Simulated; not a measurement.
# Ge4Rb4I12, r2SCAN: a self-consistent calculation at fixed positions

Program: an electronic-structure code (development build), plane waves with its own PAW datasets. The cell is a slab in vacuum. It was generated, and needn't be a real material.

## Input

Lengths are in Å, energies in eV and positions fractional. Keys for the starting density, mixing and convergence are left out.

```yaml
crystal:
  lattice:
    - [6.099126, 0.0, 0.0]
    - [0.06689, 6.195142, 0.0]
    - [0.0, 0.0, 34.593807]
  atoms:
    - { symbol: Ge, position: [0.997879, 0.996213, 0.045785] }
    - { symbol: Ge, position: [0.992235, 0.972023, 0.21709] }
    - { symbol: Ge, position: [0.957764, 0.978046, 0.389837] }
    - { symbol: Ge, position: [0.944276, 0.975866, 0.56616] }
    - { symbol: Rb, position: [0.485022, 0.49965, 0.127208] }
    - { symbol: Rb, position: [0.464116, 0.497323, 0.304237] }
    - { symbol: Rb, position: [0.453077, 0.476012, 0.480039] }
    - { symbol: Rb, position: [0.443079, 0.468141, 0.651615] }
    - { symbol: I, position: [0.992777, 0.989188, 0.132401] }
    - { symbol: I, position: [0.966387, 0.995431, 0.305961] }
    - { symbol: I, position: [0.947551, 0.970524, 0.480228] }
    - { symbol: I, position: [0.940814, 0.966105, 0.654463] }
    - { symbol: I, position: [0.012189, 0.486902, 0.045618] }
    - { symbol: I, position: [0.964825, 0.49708, 0.219636] }
    - { symbol: I, position: [0.962989, 0.483188, 0.391926] }
    - { symbol: I, position: [0.931037, 0.466417, 0.564006] }
    - { symbol: I, position: [0.489007, 0.988082, 0.043774] }
    - { symbol: I, position: [0.488641, 0.973849, 0.217709] }
    - { symbol: I, position: [0.451921, 0.983113, 0.390843] }
    - { symbol: I, position: [0.436308, 0.964338, 0.567231] }
kpoints:
  mp_grid: { grid: [3, 3, 1], shift: [0.5, 0.5, 0.0] }
magnetization:
  spin_polarized: false
scf:
  occupations: { method: cold, width: 0.0907 }
  lower_state_search: "off"
hamiltonian:
  pseudopotentials: { kind: paw }
  xc: r2scan
basis:
  ecutwfc: 500
```

## Result

- Free energy: -120675.2127 eV per cell, -6033.7606 eV per atom (its zero depends on the PAW datasets)
- Energy extrapolated to zero smearing: -120675.2127 eV per cell
- Valence electrons: 296
- k-points at the start of the run: 5
- Spin: not polarised

Electrons near each atom are the smooth valence density's integral over a sphere (radii in Å: Ge 1.40, Rb 1.40, I 1.40). The spheres may overlap, only waves up to 11 Å⁻¹ are summed, and the values aren't ionic charges.

| Atom | Electrons |
|---|---|
| Ge 1 | 12.28 |
| Ge 2 | 12.35 |
| Ge 3 | 12.34 |
| Ge 4 | 12.34 |
| Rb 5 | 7.41 |
| Rb 6 | 7.41 |
| Rb 7 | 7.42 |
| Rb 8 | 7.41 |
| I 9 | 15.05 |
| I 10 | 15.07 |
| I 11 | 15.07 |
| I 12 | 15.07 |
| I 13 | 15.07 |
| I 14 | 15.07 |
| I 15 | 15.08 |
| I 16 | 15.09 |
| I 17 | 15.07 |
| I 18 | 15.09 |
| I 19 | 15.09 |
| I 20 | 15.09 |

Long-wave Fourier components of the smooth valence density, as the integral over the cell of the density times exp(-iG·r), in electrons:

| h k l | d, Å | Re | Im |
|---|---|---|---|
| 0 0 1 | 34.594 | -57.0 | -96.4 |
| 0 0 2 | 17.297 | 32.3 | -58.6 |
| 0 0 3 | 11.531 | 14.1 | 0.40 |
| 0 0 4 | 8.649 | -11.0 | -28.7 |
| 0 0 5 | 6.919 | 49.0 | -29.3 |
| 0 1 0 | 6.195 | 79.5 | 13.0 |
| 1 0 0 | 6.099 | 77.7 | 15.0 |
| 0 1 1 | 6.098 | -11.2 | -29.4 |
| 0 1 -1 | 6.098 | -19.7 | 21.0 |
| 1 0 1 | 6.006 | -13.7 | -38.7 |
| 1 0 -1 | 6.006 | -16.0 | 14.1 |
| 0 1 2 | 5.832 | 10.3 | -18.1 |
| 0 1 -2 | 5.832 | 2.97 | 14.9 |
| 0 0 6 | 5.766 | -26.3 | -74.5 |

This state isn't known to be the ground state.
